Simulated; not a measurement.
# Pt2In2, a composed functional: a self-consistent calculation at fixed positions

Program: an electronic-structure code (development build), plane waves with its own PAW datasets. The cell is a known structure type with other elements put in, at an estimated volume. It was generated, and needn't be a real material.

## Input

Lengths are in Å, energies in eV and positions fractional. Keys for the starting density, mixing and convergence are left out.

```yaml
crystal:
  lattice:
    - [4.36156, 0.0, 0.0]
    - [0.0, 4.36156, 0.0]
    - [0.0, 0.0, 4.236994]
  atoms:
    - { symbol: Pt, position: [0.0, 0.5, 0.3855] }
    - { symbol: Pt, position: [0.5, 0.0, 0.6145] }
    - { symbol: In, position: [0.0, 0.0, 0.0] }
    - { symbol: In, position: [0.5, 0.5, 0.0] }
kpoints:
  mp_grid: { grid: [3, 3, 3], shift: [0, 0, 0] }
magnetization:
  spin_polarized: false
scf:
  occupations: { method: fermi_dirac }
hamiltonian:
  pseudopotentials: { kind: paw }
  xc:
    exchange: pbe
    correlation: pbe
    exx: { coeff: 0.203, omega: 0.275 }
basis:
  ecutwfc: 420
```

## Result

The hybrid ran on the mesh above. Its free energy and density were then corrected to a 4×4×4 mesh, by adding the change that a PBE run showed between the two meshes.

- Free energy: -36252.9971 eV per cell, -9063.2493 eV per atom (its zero depends on the PAW datasets)
- Valence electrons: 62
- k-points at the start of the run: 6
- Spin: not polarised

Electrons near each atom are the smooth valence density's integral over a sphere (radii in Å: Pt 1.40, In 1.40). The spheres may overlap, only waves up to 11 Å⁻¹ are summed, and the values aren't ionic charges.

| Atom | Electrons |
|---|---|
| Pt 1 | 16.92 |
| Pt 2 | 16.92 |
| In 3 | 11.53 |
| In 4 | 11.53 |

Long-wave Fourier components of the smooth valence density, as its integral over the cell times exp(-iG·r), in electrons:

| h k l | d, Å | Re | Im |
|---|---|---|---|
| 0 0 1 | 4.237 | -1.64 | 0.00 |
| 1 1 0 | 3.084 | -6.88 | 0.00 |
| 1 -1 0 | 3.084 | -6.88 | 0.00 |
| 0 1 1 | 3.039 | 0.00 | 14.7 |
| 0 1 -1 | 3.039 | 0.00 | -14.7 |
| 1 0 1 | 3.039 | 0.00 | -14.7 |
| 1 0 -1 | 3.039 | 0.00 | 14.7 |
| 1 1 1 | 2.494 | 25.8 | 0.00 |
| 1 1 -1 | 2.494 | 25.8 | 0.00 |
| 1 -1 1 | 2.494 | 25.8 | 0.00 |
| 1 -1 -1 | 2.494 | 25.8 | 0.00 |
| 0 2 0 | 2.181 | 25.5 | 0.00 |
| 2 0 0 | 2.181 | 25.5 | 0.00 |
| 0 0 2 | 2.119 | 12.0 | 0.00 |

This state isn't known to be the ground state.
